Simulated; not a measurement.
# NBrH4, Hartree-Fock: a self-consistent calculation at fixed positions

Program: an electronic-structure code (development build), plane waves with its own PAW datasets. The cell matches entry 1008127 of the Crystallography Open Database, at 0.985 times its volume per atom.

## Input

Lengths are in Å, energies in eV and positions fractional. Keys for the starting density, mixing and convergence are left out.

```yaml
crystal:
  lattice:
    - [3.979844, 0.0, 0.0]
    - [0.0, 3.979844, 0.0]
    - [0.0, 0.0, 3.979844]
  atoms:
    - { symbol: "N", position: [0.0, 0.0, 0.0] }
    - { symbol: Br, position: [0.5, 0.5, 0.5] }
    - { symbol: H, position: [0.148, 0.148, 0.148] }
    - { symbol: H, position: [0.148, 0.852, 0.852] }
    - { symbol: H, position: [0.852, 0.852, 0.148] }
    - { symbol: H, position: [0.852, 0.148, 0.852] }
kpoints:
  mp_grid: { grid: [3, 3, 3], shift: [0, 0, 0] }
magnetization:
  spin_polarized: false
scf:
  occupations: { method: cold, width: 0.1358 }
hamiltonian:
  pseudopotentials: { kind: paw }
  xc: hf
basis:
  ecutwfc: 420
```

## Result

The hybrid ran on the mesh above. Its free energy and density were then corrected to a 5×5×5 mesh, by adding the change that a PBE run showed between the two meshes.

- Free energy: -3185.9410 eV per cell, -530.9902 eV per atom (its zero depends on the PAW datasets)
- Valence electrons: 16
- k-points at the start of the run: 4
- Spin: not polarised

Electrons near each atom are the smooth valence density's integral over a sphere (radii in Å: N 1.02, Br 1.40, H 0.66). The spheres may overlap, only waves up to 11 Å⁻¹ are summed, and the values aren't ionic charges.

| Atom | Electrons |
|---|---|
| N 1 | 5.72 |
| Br 2 | 6.19 |
| H 3 | 0.94 |
| H 4 | 0.94 |
| H 5 | 0.94 |
| H 6 | 0.94 |

Long-wave Fourier components of the smooth valence density, as its integral over the cell times exp(-iG·r), in electrons:

| h k l | d, Å | Re | Im |
|---|---|---|---|
| 0 0 1 | 3.980 | 1.21 | 0.00 |
| 0 1 0 | 3.980 | 1.21 | 0.00 |
| 1 0 0 | 3.980 | 1.21 | 0.00 |
| 0 1 1 | 2.814 | 6.59 | 0.00 |
| 0 1 -1 | 2.814 | 6.59 | 0.00 |
| 1 0 1 | 2.814 | 6.59 | 0.00 |
| 1 0 -1 | 2.814 | 6.59 | 0.00 |
| 1 1 0 | 2.814 | 6.59 | 0.00 |
| 1 -1 0 | 2.814 | 6.59 | 0.00 |
| 1 1 1 | 2.298 | 1.69 | 0.80 |
| 1 1 -1 | 2.298 | 1.69 | -0.80 |
| 1 -1 1 | 2.298 | 1.69 | -0.80 |
| 1 -1 -1 | 2.298 | 1.69 | 0.80 |
| 0 0 2 | 1.990 | 2.54 | 0.00 |

This state isn't known to be the ground state.
